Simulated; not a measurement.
# Er2Ta2O8, r2SCAN: a self-consistent calculation at fixed positions

Program: an electronic-structure code (development build), plane waves with its own PAW datasets. The cell is a known structure type with other elements put in, at an estimated volume. It was generated, and needn't be a real material.

## Input

Lengths are in Å, energies in eV and positions fractional. Keys for the starting density, mixing and convergence are left out.

```yaml
crystal:
  lattice:
    - [5.169778, 0.0, 0.0]
    - [0.0, 5.514424, 0.0]
    - [-0.603938, 0.0, 5.32516]
  atoms:
    - { symbol: Er, position: [0.5, 0.73345, 0.25], spin: 3.0 }
    - { symbol: Er, position: [0.5, 0.26655, 0.75], spin: -3.0 }
    - { symbol: Ta, position: [0.0, 0.1945, 0.25] }
    - { symbol: Ta, position: [0.0, 0.8055, 0.75] }
    - { symbol: O, position: [0.2491, 0.4171, 0.3987] }
    - { symbol: O, position: [0.7509, 0.4171, 0.1013] }
    - { symbol: O, position: [0.7509, 0.5829, 0.6013] }
    - { symbol: O, position: [0.2491, 0.5829, 0.8987] }
    - { symbol: O, position: [0.2316, 0.0617, 0.0041] }
    - { symbol: O, position: [0.7684, 0.0617, 0.4959] }
    - { symbol: O, position: [0.7684, 0.9383, 0.9959] }
    - { symbol: O, position: [0.2316, 0.9383, 0.5041] }
kpoints:
  mp_grid: { grid: [4, 3, 4], shift: [0.0, 0.5, 0.0] }
magnetization:
  spin_polarized: true
scf:
  occupations: { method: fermi_dirac }
hamiltonian:
  pseudopotentials: { kind: paw }
  xc: r2scan
basis:
  ecutwfc: 500
```

## Result

- Free energy: -48657.9259 eV per cell, -4054.8272 eV per atom (its zero depends on the PAW datasets)
- Energy extrapolated to zero smearing: -48657.9259 eV per cell
- Valence electrons: 118
- k-points at the start of the run: 20
- Spin: collinear
- Total spin moment of the cell: about 0.0 μB

Electrons near each atom are the smooth valence density's integral over a sphere (radii in Å: Er 1.40, Ta 1.40, O 0.95). The spheres may overlap, only waves up to 11 Å⁻¹ are summed, and the values aren't ionic charges. The spin moments are the program's own, from other spheres that don't overlap.

| Atom | Electrons | Spin moment, μB |
|---|---|---|
| Er 1 | 19.79 | 2.96 |
| Er 2 | 19.79 | -2.96 |
| Ta 3 | 11.75 | 0.00 |
| Ta 4 | 11.75 | 0.00 |
| O 5 | 5.80 | 0.00 |
| O 6 | 5.80 | 0.00 |
| O 7 | 5.80 | 0.00 |
| O 8 | 5.80 | 0.00 |
| O 9 | 5.80 | 0.00 |
| O 10 | 5.80 | 0.00 |
| O 11 | 5.80 | 0.00 |
| O 12 | 5.80 | 0.00 |

Long-wave Fourier components of the smooth valence density, as its integral over the cell times exp(-iG·r), in electrons:

| h k l | d, Å | Re | Im |
|---|---|---|---|
| 0 1 0 | 5.514 | 4.21 | 0.00 |
| 1 0 0 | 5.137 | -14.7 | 0.00 |
| 0 1 1 | 3.831 | 11.2 | 0.00 |
| 0 1 -1 | 3.831 | -11.2 | 0.00 |
| 1 1 0 | 3.759 | 10.8 | 0.00 |
| 1 -1 0 | 3.759 | 10.8 | 0.00 |
| 1 1 -1 | 3.197 | 43.1 | 0.00 |
| 1 -1 -1 | 3.197 | -43.1 | 0.00 |
| 1 1 1 | 2.958 | -39.7 | 0.00 |
| 1 -1 1 | 2.958 | 39.7 | 0.00 |
| 0 2 0 | 2.757 | -14.6 | 0.00 |
| 0 0 2 | 2.663 | -16.0 | 0.00 |
| 2 0 0 | 2.568 | 4.27 | 0.00 |
| 1 0 -2 | 2.481 | 2.47 | 0.00 |

This state isn't known to be the ground state. An open f shell has many self-consistent states, and a run often ends in a higher one.
